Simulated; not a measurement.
# Ba2S6Nb2, r2SCAN: a self-consistent calculation at fixed positions

Program: an electronic-structure code (development build), plane waves with its own PAW datasets. The cell is a known structure type with other elements put in, at an estimated volume. It was generated, and needn't be a real material.

## Input

Lengths are in Å, energies in eV and positions fractional. Keys for the starting density, mixing and convergence are left out.

```yaml
crystal:
  lattice:
    - [6.92986263, 0.0, 0.0]
    - [-3.46493132, 6.0014377, 0.0]
    - [0.0, 0.0, 5.81436408]
  atoms:
    - { symbol: Ba, position: [0.3333, 0.6667, 0.75] }
    - { symbol: Ba, position: [0.6666, 0.3333, 0.25] }
    - { symbol: S, position: [0.1686, 0.3372, 0.25] }
    - { symbol: S, position: [0.8314, 0.1686, 0.75] }
    - { symbol: S, position: [0.6628, 0.8314, 0.25] }
    - { symbol: S, position: [0.8314, 0.6628, 0.75] }
    - { symbol: S, position: [0.1686, 0.8314, 0.25] }
    - { symbol: S, position: [0.3372, 0.1686, 0.75] }
    - { symbol: Nb, position: [0.0, 0.0, 0.0] }
    - { symbol: Nb, position: [0.0, 0.0, 0.5] }
kpoints:
  mp_grid: { grid: [3, 3, 3], shift: [0.0, 0.0, 0.5] }
magnetization:
  spin_polarized: false
scf:
  occupations: { method: fermi_dirac, width: 0.0103 }
  lower_state_search: "off"
hamiltonian:
  pseudopotentials: { kind: paw }
  xc: r2scan
basis:
  ecutwfc: 500
```

## Result

- Free energy: -26508.3730 eV per cell, -2650.8373 eV per atom (its zero depends on the PAW datasets)
- Energy extrapolated to zero smearing: -26508.3703 eV per cell
- Valence electrons: 82
- k-points at the start of the run: 8
- Spin: not polarised

Electrons near each atom are the smooth valence density's integral over a sphere (radii in Å: Ba 1.40, S 1.32, Nb 1.40). The spheres may overlap, only waves up to 11 Å⁻¹ are summed, and the values aren't ionic charges.

| Atom | Electrons |
|---|---|
| Ba 1 | 7.27 |
| Ba 2 | 7.27 |
| S 3 | 5.43 |
| S 4 | 5.43 |
| S 5 | 5.43 |
| S 6 | 5.43 |
| S 7 | 5.43 |
| S 8 | 5.43 |
| Nb 9 | 11.37 |
| Nb 10 | 11.37 |

Long-wave Fourier components of the smooth valence density, as its integral over the cell times exp(-iG·r), in electrons:

| h k l | d, Å | Re | Im |
|---|---|---|---|
| 0 1 0 | 6.001 | 18.8 | 0.00 |
| 1 0 0 | 6.001 | 18.8 | 0.00 |
| 1 -1 0 | 6.001 | 18.8 | 0.00 |
| 0 1 1 | 4.176 | -2.12 | 0.00 |
| 0 1 -1 | 4.176 | 2.12 | 0.00 |
| 1 0 1 | 4.176 | 2.12 | 0.00 |
| 1 0 -1 | 4.176 | -2.12 | 0.00 |
| 1 -1 1 | 4.176 | -2.12 | 0.00 |
| 1 -1 -1 | 4.176 | 2.12 | 0.00 |
| 1 1 0 | 3.465 | 17.3 | 0.00 |
| 1 -2 0 | 3.465 | 17.3 | 0.00 |
| 2 -1 0 | 3.465 | 17.3 | 0.01 |
| 0 2 0 | 3.001 | 2.08 | 0.00 |
| 2 0 0 | 3.001 | 2.08 | 0.00 |

This state isn't known to be the ground state.
